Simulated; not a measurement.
# HgCrCl6, a composed functional: a self-consistent calculation at fixed positions

Program: an electronic-structure code (development build), plane waves with its own PAW datasets. The cell is a known structure type with other elements put in, then strained and with its atoms displaced. It was generated, and needn't be a real material.

## Input

Lengths are in Å, energies in eV and positions fractional. Keys for the starting density, mixing and convergence are left out.

```yaml
crystal:
  lattice:
    - [3.100804, 5.294026, -0.037237]
    - [-3.221896, 5.363938, -0.097477]
    - [0.09535, -3.623648, 6.069581]
  atoms:
    - { symbol: Hg, position: [0.504421, 0.510027, 0.508166] }
    - { symbol: Cr, position: [0.998431, 0.99068, 0.991522] }
    - { symbol: Cl, position: [0.231167, 0.623861, 0.781541] }
    - { symbol: Cl, position: [0.931719, 0.217465, 0.777757] }
    - { symbol: Cl, position: [0.631083, 0.923095, 0.762992] }
    - { symbol: Cl, position: [0.791051, 0.361095, 0.226215] }
    - { symbol: Cl, position: [0.051205, 0.790803, 0.21657] }
    - { symbol: Cl, position: [0.364363, 0.08261, 0.233772] }
kpoints:
  mp_grid: { grid: [4, 4, 3], shift: [0.0, 0.0, 0.0] }
magnetization:
  spin_polarized: false
scf:
  occupations: { method: fermi_dirac }
  lower_state_search: "off"
hamiltonian:
  pseudopotentials: { kind: paw }
  xc: { exchange: r2scan, correlation: pbesol }
basis:
  ecutwfc: 500
```

## Result

- Free energy: -23753.5775 eV per cell, -2969.1972 eV per atom (its zero depends on the PAW datasets)
- Energy extrapolated to zero smearing: -23753.4262 eV per cell
- Valence electrons: 76
- k-points at the start of the run: 26
- Spin: not polarised

Electrons near each atom are the smooth valence density's integral over a sphere (radii in Å: Hg 1.40, Cr 1.40, Cl 1.28). The spheres may overlap, only waves up to 11 Å⁻¹ are summed, and the values aren't ionic charges.

| Atom | Electrons |
|---|---|
| Hg 1 | 18.27 |
| Cr 2 | 13.60 |
| Cl 3 | 6.22 |
| Cl 4 | 6.20 |
| Cl 5 | 6.25 |
| Cl 6 | 6.22 |
| Cl 7 | 6.20 |
| Cl 8 | 6.22 |

Long-wave Fourier components of the smooth valence density, as its integral over the cell times exp(-iG·r), in electrons:

| h k l | d, Å | Re | Im |
|---|---|---|---|
| 0 0 1 | 6.022 | 0.32 | 1.49 |
| 0 1 0 | 5.212 | -0.10 | 1.11 |
| 1 0 0 | 5.165 | 0.14 | 0.88 |
| 1 1 -1 | 5.143 | 0.01 | 0.71 |
| 0 1 -1 | 4.751 | 30.1 | 0.61 |
| 1 0 -1 | 4.618 | 30.1 | 0.54 |
| 1 1 0 | 4.541 | 29.2 | -0.63 |
| 1 1 -2 | 3.487 | 22.6 | -0.40 |
| 1 0 1 | 3.466 | 23.7 | -1.48 |
| 0 1 1 | 3.441 | 21.4 | -0.65 |
| 1 -1 0 | 3.160 | 13.4 | 0.60 |
| 1 2 -1 | 3.126 | 12.0 | -0.56 |
| 2 1 -1 | 3.067 | 11.0 | -0.64 |
| 0 1 -2 | 3.058 | -6.77 | 0.12 |

This state isn't known to be the ground state.
